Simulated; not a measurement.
# Li8Cu4O8, a composed functional: a self-consistent calculation at fixed positions

Program: an electronic-structure code (development build), plane waves with its own PAW datasets. The cell is strained, with displaced atoms. It was generated, and needn't be a real material.

## Input

Lengths are in Å, energies in eV and positions fractional. Keys for the starting density, mixing and convergence are left out.

```yaml
crystal:
  lattice:
    - [1.843652, 4.254872, 4.692115]
    - [7.620608, -0.066013, -0.035464]
    - [1.914986, 1.546248, -4.837]
  atoms:
    - { symbol: Li, position: [0.141388, 0.325054, 0.570036] }
    - { symbol: Li, position: [0.147507, 0.821362, 0.565425] }
    - { symbol: Li, position: [0.630778, 0.073992, 0.06728] }
    - { symbol: Li, position: [0.649231, 0.567045, 0.069371] }
    - { symbol: Li, position: [0.363239, 0.436033, 0.928842] }
    - { symbol: Li, position: [0.353765, 0.938316, 0.917985] }
    - { symbol: Li, position: [0.853957, 0.173061, 0.428031] }
    - { symbol: Li, position: [0.854779, 0.676016, 0.436098] }
    - { symbol: Cu, position: [0.994846, 0.253563, 0.998617] }
    - { symbol: Cu, position: [0.003615, 0.748155, 0.004574] }
    - { symbol: Cu, position: [0.499202, 0.998011, 0.502624] }
    - { symbol: Cu, position: [0.491611, 0.507899, 0.492736] }
    - { symbol: O, position: [0.186217, 0.094742, 0.451939] }
    - { symbol: O, position: [0.180653, 0.593162, 0.458188] }
    - { symbol: O, position: [0.672488, 0.343629, 0.954424] }
    - { symbol: O, position: [0.673665, 0.847495, 0.949133] }
    - { symbol: O, position: [0.334848, 0.159737, 0.044125] }
    - { symbol: O, position: [0.316397, 0.662579, 0.03759] }
    - { symbol: O, position: [0.825091, 0.402879, 0.531822] }
    - { symbol: O, position: [0.815828, 0.915292, 0.539593] }
kpoints:
  mp_grid: { grid: [3, 3, 4], shift: [0.5, 0.0, 0.0] }
magnetization:
  spin_polarized: false
scf:
  occupations: { method: fermi_dirac }
  lower_state_search: "off"
hamiltonian:
  pseudopotentials: { kind: paw }
  xc: { exchange: r2scan, correlation: pbesol }
basis:
  ecutwfc: 500
```

## Result

- Free energy: -32756.2046 eV per cell, -1637.8102 eV per atom (its zero depends on the PAW datasets)
- Energy extrapolated to zero smearing: -32756.0241 eV per cell
- Valence electrons: 148
- k-points at the start of the run: 19
- Spin: not polarised

Electrons near each atom are the smooth valence density's integral over a sphere (radii in Å: Li 1.40, Cu 1.40, O 0.95). The spheres may overlap, only waves up to 11 Å⁻¹ are summed, and the values aren't ionic charges.

| Atom | Electrons |
|---|---|
| Li 1 | 3.48 |
| Li 2 | 3.33 |
| Li 3 | 3.71 |
| Li 4 | 3.39 |
| Li 5 | 3.57 |
| Li 6 | 3.44 |
| Li 7 | 3.46 |
| Li 8 | 3.27 |
| Cu 9 | 18.77 |
| Cu 10 | 18.93 |
| Cu 11 | 19.11 |
| Cu 12 | 18.89 |
| O 13 | 5.73 |
| O 14 | 5.74 |
| O 15 | 5.72 |
| O 16 | 5.71 |
| O 17 | 5.71 |
| O 18 | 5.73 |
| O 19 | 5.71 |
| O 20 | 5.72 |

Long-wave Fourier components of the smooth valence density, as its integral over the cell times exp(-iG·r), in electrons:

| h k l | d, Å | Re | Im |
|---|---|---|---|
| 0 1 0 | 6.359 | -0.23 | 0.51 |
| 1 1 0 | 5.599 | 0.17 | 0.48 |
| 1 0 0 | 5.511 | -1.18 | -0.96 |
| 0 1 1 | 4.959 | -0.54 | 0.28 |
| 1 0 -1 | 4.793 | 42.1 | 1.36 |
| 0 0 1 | 4.403 | -0.19 | -0.73 |
| 1 -1 -1 | 4.138 | -0.09 | -2.03 |
| 1 1 -1 | 3.578 | 0.13 | 1.70 |
| 0 2 1 | 3.553 | -83.0 | 1.45 |
| 1 2 0 | 3.528 | -84.1 | 1.35 |
| 1 -1 0 | 3.462 | -2.68 | 1.48 |
| 1 1 1 | 3.356 | 0.76 | -0.11 |
| 0 2 0 | 3.179 | 0.43 | -0.92 |
| 2 0 -1 | 3.141 | 1.45 | -1.34 |

This state isn't known to be the ground state.
